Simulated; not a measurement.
# Cd3Mo, PBE: a self-consistent calculation at fixed positions

Program: an electronic-structure code (development build), plane waves with its own PAW datasets. The cell is a known structure type with other elements put in, then strained and with its atoms displaced. It was generated, and needn't be a real material.

## Input

Lengths are in Å, energies in eV and positions fractional. Keys for the starting density, mixing and convergence are left out.

```yaml
crystal:
  lattice:
    - [4.361875, -0.089176, 0.023804]
    - [-0.089176, 4.335279, 0.006786]
    - [0.023804, 0.006786, 4.373026]
  atoms:
    - { symbol: Cd, position: [0.978896, 0.530876, 0.50492] }
    - { symbol: Cd, position: [0.473056, 0.01453, 0.536864] }
    - { symbol: Cd, position: [0.465881, 0.497533, 0.99622] }
    - { symbol: Mo, position: [0.980602, 0.961921, 0.0156] }
kpoints:
  mp_grid: { grid: [4, 4, 4], shift: [0.0, 0.0, 0.5] }
magnetization:
  spin_polarized: false
scf:
  occupations: { method: fermi_dirac }
  lower_state_search: "off"
hamiltonian:
  pseudopotentials: { kind: paw }
  xc: pbe
basis:
  ecutwfc: 420
```

## Result

- Free energy: -29717.7079 eV per cell, -7429.4270 eV per atom (its zero depends on the PAW datasets)
- Energy extrapolated to zero smearing: -29717.6645 eV per cell
- Valence electrons: 74
- k-points at the start of the run: 32
- Spin: not polarised

Electrons near each atom are the smooth valence density's integral over a sphere (radii in Å: Cd 1.40, Mo 1.40). The spheres may overlap, only waves up to 11 Å⁻¹ are summed, and the values aren't ionic charges.

| Atom | Electrons |
|---|---|
| Cd 1 | 18.82 |
| Cd 2 | 18.79 |
| Cd 3 | 18.80 |
| Mo 4 | 12.30 |

Long-wave Fourier components of the smooth valence density, as its integral over the cell times exp(-iG·r), in electrons:

| h k l | d, Å | Re | Im |
|---|---|---|---|
| 0 0 1 | 4.373 | -5.52 | 3.62 |
| 1 0 0 | 4.359 | -5.53 | -2.80 |
| 0 1 0 | 4.332 | -5.97 | 3.87 |
| 1 -1 0 | 3.138 | -5.00 | -6.26 |
| 1 0 1 | 3.104 | -5.44 | -5.32 |
| 0 1 1 | 3.083 | -5.58 | 1.90 |
| 0 1 -1 | 3.072 | -6.38 | -1.41 |
| 1 0 -1 | 3.070 | -6.72 | 2.21 |
| 1 1 0 | 3.012 | -6.66 | 5.57 |
| 1 -1 1 | 2.556 | 41.0 | 5.07 |
| 1 -1 -1 | 2.543 | 39.5 | 11.7 |
| 1 1 1 | 2.492 | 40.2 | 1.66 |
| 1 1 -1 | 2.469 | 39.2 | 8.19 |
| 0 0 2 | 2.186 | 34.5 | -5.68 |

This state isn't known to be the ground state.
